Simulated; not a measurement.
# K2Se4Nb2, RPBE: a self-consistent calculation at fixed positions

Program: an electronic-structure code (development build), plane waves with its own PAW datasets. The cell matches entry 1538427 of the Crystallography Open Database, at 1.005 times its volume per atom.

## Input

Lengths are in Å, energies in eV and positions fractional. Keys for the starting density, mixing and convergence are left out.

```yaml
crystal:
  lattice:
    - [3.486109, 0.0, 0.0]
    - [-1.743055, 3.019061, 0.0]
    - [0.0, 0.0, 17.069914]
  atoms:
    - { symbol: K, position: [0.0, 0.0, 0.0] }
    - { symbol: K, position: [0.0, 0.0, 0.5] }
    - { symbol: Se, position: [0.3333, 0.6667, 0.152] }
    - { symbol: Se, position: [0.6666, 0.3333, 0.652] }
    - { symbol: Se, position: [0.3333, 0.6667, 0.348] }
    - { symbol: Se, position: [0.6667, 0.3334, 0.848] }
    - { symbol: Nb, position: [0.0, 0.0, 0.25] }
    - { symbol: Nb, position: [0.0, 0.0, 0.75] }
kpoints:
  mp_grid: { grid: [6, 6, 1], shift: [0.0, 0.0, 0.5] }
magnetization:
  spin_polarized: false
scf:
  occupations: { method: fermi_dirac }
  lower_state_search: "off"
hamiltonian:
  pseudopotentials: { kind: paw }
  xc: rpbe
basis:
  ecutwfc: 420
```

## Result

- Free energy: -34110.1877 eV per cell, -4263.7735 eV per atom (its zero depends on the PAW datasets)
- Energy extrapolated to zero smearing: -34110.1851 eV per cell
- Valence electrons: 108
- k-points at the start of the run: 13
- Spin: not polarised

Electrons near each atom are the smooth valence density's integral over a sphere (radii in Å: K 1.40, Se 1.40, Nb 1.40). The spheres may overlap, only waves up to 11 Å⁻¹ are summed, and the values aren't ionic charges.

| Atom | Electrons |
|---|---|
| K 1 | 7.90 |
| K 2 | 7.90 |
| Se 3 | 15.21 |
| Se 4 | 15.21 |
| Se 5 | 15.21 |
| Se 6 | 15.21 |
| Nb 7 | 11.40 |
| Nb 8 | 11.40 |

Long-wave Fourier components of the smooth valence density, as its integral over the cell times exp(-iG·r), in electrons:

| h k l | d, Å | Re | Im |
|---|---|---|---|
| 0 0 2 | 8.535 | -27.8 | 0.00 |
| 0 0 4 | 4.268 | -9.85 | 0.00 |
| 1 0 0 | 3.019 | 1.91 | 0.00 |
| 0 1 0 | 3.019 | 1.91 | 0.00 |
| 1 -1 0 | 3.019 | 1.90 | -0.01 |
| 1 0 1 | 2.973 | -30.6 | 0.00 |
| 1 0 -1 | 2.973 | 30.6 | 0.01 |
| 0 1 1 | 2.973 | 30.6 | 0.00 |
| 0 1 -1 | 2.973 | -30.6 | 0.01 |
| 1 -1 1 | 2.973 | 30.6 | 0.01 |
| 1 -1 -1 | 2.973 | -30.6 | -0.01 |
| 0 1 2 | 2.846 | 3.93 | -0.01 |
| 0 1 -2 | 2.846 | 3.93 | 0.00 |
| 1 0 2 | 2.846 | 3.93 | 0.01 |

This state isn't known to be the ground state.
